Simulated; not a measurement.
# Cd2C2O6, r2SCAN: a self-consistent calculation at fixed positions

Program: an electronic-structure code (development build), plane waves with its own PAW datasets. The cell is strained, with displaced atoms. It was generated, and needn't be a real material.

## Input

Lengths are in Å, energies in eV and positions fractional. Keys for the starting density, mixing and convergence are left out.

```yaml
crystal:
  lattice:
    - [2.411403, 4.180175, 0.041112]
    - [-2.252225, 4.088274, -0.096168]
    - [0.098483, -2.791235, 5.423547]
  atoms:
    - { symbol: Cd, position: [0.984455, 0.996094, 0.996199] }
    - { symbol: Cd, position: [0.492687, 0.507636, 0.503855] }
    - { symbol: C, position: [0.227088, 0.299766, 0.757017] }
    - { symbol: C, position: [0.761109, 0.735437, 0.251932] }
    - { symbol: O, position: [0.496667, 0.982409, 0.754968] }
    - { symbol: O, position: [0.263193, 0.509782, 0.74746] }
    - { symbol: O, position: [0.98442, 0.264554, 0.74096] }
    - { symbol: O, position: [0.510352, 0.977583, 0.241601] }
    - { symbol: O, position: [0.715029, 0.502834, 0.258978] }
    - { symbol: O, position: [0.01565, 0.764004, 0.243887] }
kpoints:
  mp_grid: { grid: [5, 5, 4], shift: [0.0, 0.5, 0.5] }
magnetization:
  spin_polarized: false
scf:
  occupations: { method: fermi_dirac }
  lower_state_search: "off"
hamiltonian:
  pseudopotentials: { kind: paw }
  xc: r2scan
basis:
  ecutwfc: 500
```

## Result

- Free energy: -20446.7659 eV per cell, -2044.6766 eV per atom (its zero depends on the PAW datasets)
- Energy extrapolated to zero smearing: -20446.7659 eV per cell
- Valence electrons: 84
- k-points at the start of the run: 50
- Spin: not polarised

Electrons near each atom are the smooth valence density's integral over a sphere (radii in Å: Cd 1.40, C 1.06, O 0.95). The spheres may overlap, only waves up to 11 Å⁻¹ are summed, and the values aren't ionic charges.

| Atom | Electrons |
|---|---|
| Cd 1 | 18.76 |
| Cd 2 | 18.90 |
| C 3 | 6.79 |
| C 4 | 6.66 |
| O 5 | 5.95 |
| O 6 | 6.34 |
| O 7 | 6.10 |
| O 8 | 6.24 |
| O 9 | 6.12 |
| O 10 | 5.97 |

Long-wave Fourier components of the smooth valence density, as its integral over the cell times exp(-iG·r), in electrons:

| h k l | d, Å | Re | Im |
|---|---|---|---|
| 0 0 1 | 5.398 | 0.06 | 0.82 |
| 1 0 0 | 4.041 | -1.17 | 0.99 |
| 1 1 -1 | 4.018 | -0.59 | 3.08 |
| 0 1 0 | 3.823 | -0.95 | 2.89 |
| 0 1 -1 | 3.662 | 16.4 | 1.37 |
| 1 1 0 | 3.658 | 17.9 | 1.04 |
| 1 0 -1 | 3.613 | 15.5 | 0.99 |
| 1 0 1 | 2.955 | 38.3 | 2.36 |
| 1 1 -2 | 2.913 | 36.1 | 2.22 |
| 0 1 1 | 2.764 | 38.0 | -1.10 |
| 0 0 2 | 2.699 | -3.72 | -0.44 |
| 0 1 -2 | 2.587 | 0.76 | -1.18 |
| 1 1 1 | 2.531 | -0.63 | 1.69 |
| 1 0 -2 | 2.495 | 1.35 | 0.03 |

This state isn't known to be the ground state.
